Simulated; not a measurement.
# CuO2V, PBE: a self-consistent calculation at fixed positions

Program: an electronic-structure code (development build), plane waves with its own PAW datasets. The cell is a known structure type with other elements put in, at an estimated volume. It was generated, and needn't be a real material.

## Input

Lengths are in Å, energies in eV and positions fractional. Keys for the starting density, mixing and convergence are left out.

```yaml
crystal:
  lattice:
    - [3.04950792, 0.0, 0.0]
    - [-1.52475345, 2.6409515, 0.0]
    - [0.0, -1.76063027, 5.84589779]
  atoms:
    - { symbol: Cu, position: [0.0, 0.0, 0.0], spin: 1, spin_axis: [1.0, 0.0, 0.0] }
    - { symbol: O, position: [0.10792, 0.21584, 0.32376] }
    - { symbol: O, position: [0.89208, 0.78416, 0.67624] }
    - { symbol: V, position: [0.5, 0.0, 0.5], spin: 2, spin_axis: [1.0, 0.0, 0.0] }
kpoints:
  mp_grid: { grid: [7, 7, 3], shift: [0.0, 0.5, 0.0] }
magnetization:
  noncollinear: true
  spin_orbit: false
  spin_spiral: { q: [0.25, 0.0, 0.0] }
scf:
  occupations: { method: fermi_dirac, width: 0.0153 }
hamiltonian:
  pseudopotentials: { kind: paw }
  xc: pbe
basis:
  ecutwfc: 420
```

## Result

- Free energy: -10673.6840 eV per cell, -2668.4210 eV per atom (its zero depends on the PAW datasets)
- Energy extrapolated to zero smearing: -10673.6823 eV per cell
- Valence electrons: 44
- k-points at the start of the run: 74
- Spin: spinor wavefunctions

Electrons near each atom are the smooth valence density's integral over a sphere (radii in Å: Cu 1.40, O 0.95, V 1.40). The spheres may overlap, only waves up to 11 Å⁻¹ are summed, and the values aren't ionic charges. The spin moments are the program's own, under a smooth weight round each atom that overlaps its neighbours', so an atom can show some of a neighbour's spin and they needn't add up to the total. Each is in the spiral's frame at its atom.

| Atom | Electrons | Spin moment (x, y, z), μB |
|---|---|---|
| Cu 1 | 18.74 | 0.02, 0.00, 0.00 |
| O 2 | 5.73 | 0.15, 0.01, 0.00 |
| O 3 | 5.73 | 0.15, -0.01, 0.00 |
| V 4 | 12.62 | 1.57, 0.00, 0.00 |

Long-wave Fourier components of the smooth valence density, as its integral over the cell times exp(-iG·r), in electrons:

| h k l | d, Å | Re | Im |
|---|---|---|---|
| 0 0 1 | 5.846 | 1.29 | 0.00 |
| 0 0 2 | 2.923 | 17.2 | 0.00 |
| 1 0 0 | 2.611 | 12.4 | 0.00 |
| 0 1 -1 | 2.611 | 12.4 | 0.00 |
| 1 -1 0 | 2.611 | 12.4 | 0.00 |
| 1 0 -1 | 2.529 | 22.2 | 0.00 |
| 0 1 0 | 2.529 | 22.2 | 0.00 |
| 1 -1 1 | 2.529 | 22.2 | 0.00 |
| 1 0 1 | 2.262 | 12.6 | 0.00 |
| 0 1 -2 | 2.262 | 12.6 | 0.00 |
| 1 -1 -1 | 2.262 | 12.6 | 0.00 |
| 0 1 1 | 2.110 | -0.49 | 0.00 |
| 1 0 -2 | 2.110 | -0.45 | 0.00 |
| 1 -1 2 | 2.110 | -0.50 | 0.00 |

This state isn't known to be the ground state.
